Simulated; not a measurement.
# TlAuHo, PBE: a self-consistent calculation at fixed positions

Program: an electronic-structure code (development build), plane waves with its own PAW datasets. The cell is a known structure type with other elements put in, then strained and with its atoms displaced. It was generated, and needn't be a real material.

## Input

Lengths are in Å, energies in eV and positions fractional. Keys for the starting density, mixing and convergence are left out.

```yaml
crystal:
  lattice:
    - [0.022766, 3.306566, 3.353786]
    - [3.325134, 0.080145, 3.296408]
    - [3.375375, 3.299428, 0.029904]
  atoms:
    - { symbol: Tl, position: [0.065376, 0.94402, 0.960585] }
    - { symbol: Au, position: [0.304443, 0.254253, 0.22389] }
    - { symbol: Ho, position: [0.491287, 0.553745, 0.484775] }
kpoints:
  mp_grid: { grid: [5, 5, 5], shift: [0.5, 0.0, 0.5] }
magnetization:
  spin_polarized: false
scf:
  occupations: { method: fermi_dirac }
  lower_state_search: "off"
hamiltonian:
  pseudopotentials: { kind: paw }
  xc: pbe
basis:
  ecutwfc: 420
```

## Result

- Free energy: -35910.9553 eV per cell, -11970.3184 eV per atom (its zero depends on the PAW datasets)
- Energy extrapolated to zero smearing: -35910.6136 eV per cell
- Valence electrons: 53
- k-points at the start of the run: 63
- Spin: not polarised

Electrons near each atom are the smooth valence density's integral over a sphere (radii in Å: Tl 1.40, Au 1.40, Ho 1.40). The spheres may overlap, only waves up to 11 Å⁻¹ are summed, and the values aren't ionic charges.

| Atom | Electrons |
|---|---|
| Tl 1 | 11.51 |
| Au 2 | 18.12 |
| Ho 3 | 19.10 |

Long-wave Fourier components of the smooth valence density, as its integral over the cell times exp(-iG·r), in electrons:

| h k l | d, Å | Re | Im |
|---|---|---|---|
| 1 1 1 | 3.866 | -4.06 | 18.3 |
| 1 0 0 | 3.830 | -12.4 | -17.5 |
| 0 0 1 | 3.818 | -4.93 | -13.1 |
| 0 1 0 | 3.742 | -6.97 | -5.73 |
| 0 1 1 | 3.338 | 7.77 | -0.92 |
| 1 1 0 | 3.309 | 9.65 | 0.07 |
| 1 0 1 | 3.261 | 9.23 | 3.15 |
| 1 0 -1 | 2.360 | 23.1 | -7.87 |
| 1 1 2 | 2.359 | 24.7 | 0.73 |
| 2 1 1 | 2.354 | 23.7 | -7.24 |
| 1 2 1 | 2.340 | 22.5 | -5.07 |
| 1 -1 0 | 2.307 | 21.9 | -1.82 |
| 0 1 -1 | 2.292 | 23.1 | -5.72 |
| 1 2 2 | 2.020 | -6.43 | -0.34 |

This state isn't known to be the ground state.
